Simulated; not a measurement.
# Bi, r2SCAN: a self-consistent calculation at fixed positions

Program: an electronic-structure code (development build), plane waves with its own PAW datasets. The system is an isolated atom, molecule or cluster in a periodic box.

## Input

Lengths are in Å, energies in eV and positions fractional. Keys for the starting density, mixing and convergence are left out.

```yaml
crystal:
  lattice:
    - [9.647189, 0.0, 0.0]
    - [0.0, 10.808625, 0.0]
    - [0.0, 0.0, 9.058741]
  atoms:
    - { symbol: Bi, position: [0.96948, 0.869063, 0.800285] }
kpoints:
  mp_grid: { grid: [1, 1, 1], shift: [0.0, 0.0, 0.0] }
magnetization:
  spin_polarized: false
scf:
  occupations: { method: fermi_dirac }
  lower_state_search: "off"
hamiltonian:
  pseudopotentials: { kind: paw }
  xc: r2scan
basis:
  ecutwfc: 500
```

## Result

- Free energy: -12407.1861 eV per cell, -12407.1861 eV per atom (its zero depends on the PAW datasets)
- Energy extrapolated to zero smearing: -12406.9782 eV per cell
- Valence electrons: 15
- k-points at the start of the run: 1
- Spin: not polarised

Electrons near each atom are the smooth valence density's integral over a sphere (radii in Å: Bi 1.40). The spheres may overlap, only waves up to 11 Å⁻¹ are summed, and the values aren't ionic charges.

| Atom | Electrons |
|---|---|
| Bi 1 | 12.64 |

Long-wave Fourier components of the smooth valence density, as its integral over the cell times exp(-iG·r), in electrons:

| h k l | d, Å | Re | Im |
|---|---|---|---|
| 0 1 0 | 10.809 | 9.59 | 10.3 |
| 1 0 0 | 9.647 | 13.6 | 2.65 |
| 0 0 1 | 9.059 | 4.27 | 13.1 |
| 1 1 0 | 7.197 | 6.92 | 11.1 |
| 1 -1 0 | 7.197 | 10.6 | -7.73 |
| 0 1 1 | 6.943 | -6.30 | 11.3 |
| 0 1 -1 | 6.943 | 11.8 | -5.44 |
| 1 0 1 | 6.604 | 1.59 | 12.7 |
| 1 0 -1 | 6.604 | 6.22 | -11.2 |
| 1 1 1 | 5.635 | -7.79 | 9.28 |
| 1 1 -1 | 5.635 | 11.8 | -2.88 |
| 1 -1 1 | 5.635 | 9.83 | 7.08 |
| 1 -1 -1 | 5.635 | -3.75 | -11.5 |
| 0 2 0 | 5.404 | -0.89 | 11.9 |

This state isn't known to be the ground state.
